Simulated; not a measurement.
# F6AgSn, PBE: a self-consistent calculation at fixed positions

Program: an electronic-structure code (development build), plane waves with its own PAW datasets. The cell is disordered. It was generated, and needn't be a real material.

## Input

Lengths are in Å, energies in eV and positions fractional. Keys for the starting density, mixing and convergence are left out.

```yaml
crystal:
  lattice:
    - [5.069105, 0.488949, 0.278364]
    - [0.104304, 4.898415, 1.649236]
    - [0.97508, -0.576491, 5.169592]
  atoms:
    - { symbol: F, position: [0.257405, 0.664333, 0.891147] }
    - { symbol: F, position: [0.246474, 0.459078, 0.433912] }
    - { symbol: F, position: [0.903485, 0.471705, 0.04649] }
    - { symbol: F, position: [0.636545, 0.796579, 0.926524] }
    - { symbol: F, position: [0.2122, 0.103399, 0.717075] }
    - { symbol: F, position: [0.657508, 0.112242, 0.110053] }
    - { symbol: Ag, position: [0.710566, 0.416392, 0.607928] }
    - { symbol: Sn, position: [0.138961, 0.987307, 0.257922] }
kpoints:
  mp_grid: { grid: [4, 4, 4], shift: [0.5, 0.0, 0.0] }
magnetization:
  spin_polarized: false
scf:
  occupations: { method: fermi_dirac }
  lower_state_search: "off"
hamiltonian:
  pseudopotentials: { kind: paw }
  xc: pbe
basis:
  ecutwfc: 420
```

## Result

- Free energy: -18453.6677 eV per cell, -2306.7085 eV per atom (its zero depends on the PAW datasets)
- Energy extrapolated to zero smearing: -18453.5177 eV per cell
- Valence electrons: 75
- k-points at the start of the run: 32
- Spin: not polarised

Electrons near each atom are the smooth valence density's integral over a sphere (radii in Å: F 0.96, Ag 1.40, Sn 1.40). The spheres may overlap, only waves up to 11 Å⁻¹ are summed, and the values aren't ionic charges.

| Atom | Electrons |
|---|---|
| F 1 | 6.43 |
| F 2 | 6.52 |
| F 3 | 6.45 |
| F 4 | 6.43 |
| F 5 | 6.49 |
| F 6 | 6.51 |
| Ag 7 | 17.58 |
| Sn 8 | 11.64 |

Long-wave Fourier components of the smooth valence density, as its integral over the cell times exp(-iG·r), in electrons:

| h k l | d, Å | Re | Im |
|---|---|---|---|
| 0 0 1 | 5.062 | 1.57 | 3.93 |
| 0 1 0 | 5.034 | -7.10 | -6.43 |
| 1 0 0 | 4.950 | 1.90 | 1.99 |
| 1 0 1 | 3.970 | -6.49 | -5.60 |
| 0 1 1 | 3.965 | 10.5 | 0.20 |
| 1 1 0 | 3.689 | 8.83 | -14.4 |
| 1 1 1 | 3.508 | -0.85 | 4.29 |
| 1 -1 0 | 3.389 | -5.29 | -11.0 |
| 0 1 -1 | 3.273 | 10.3 | 23.3 |
| 1 0 -1 | 3.224 | 6.29 | 10.1 |
| 1 -1 1 | 2.833 | -5.89 | 10.7 |
| 1 -1 -1 | 2.800 | -11.7 | 10.6 |
| 1 1 -1 | 2.637 | -16.4 | 3.75 |
| 0 0 2 | 2.531 | 2.98 | -7.34 |

This state isn't known to be the ground state.
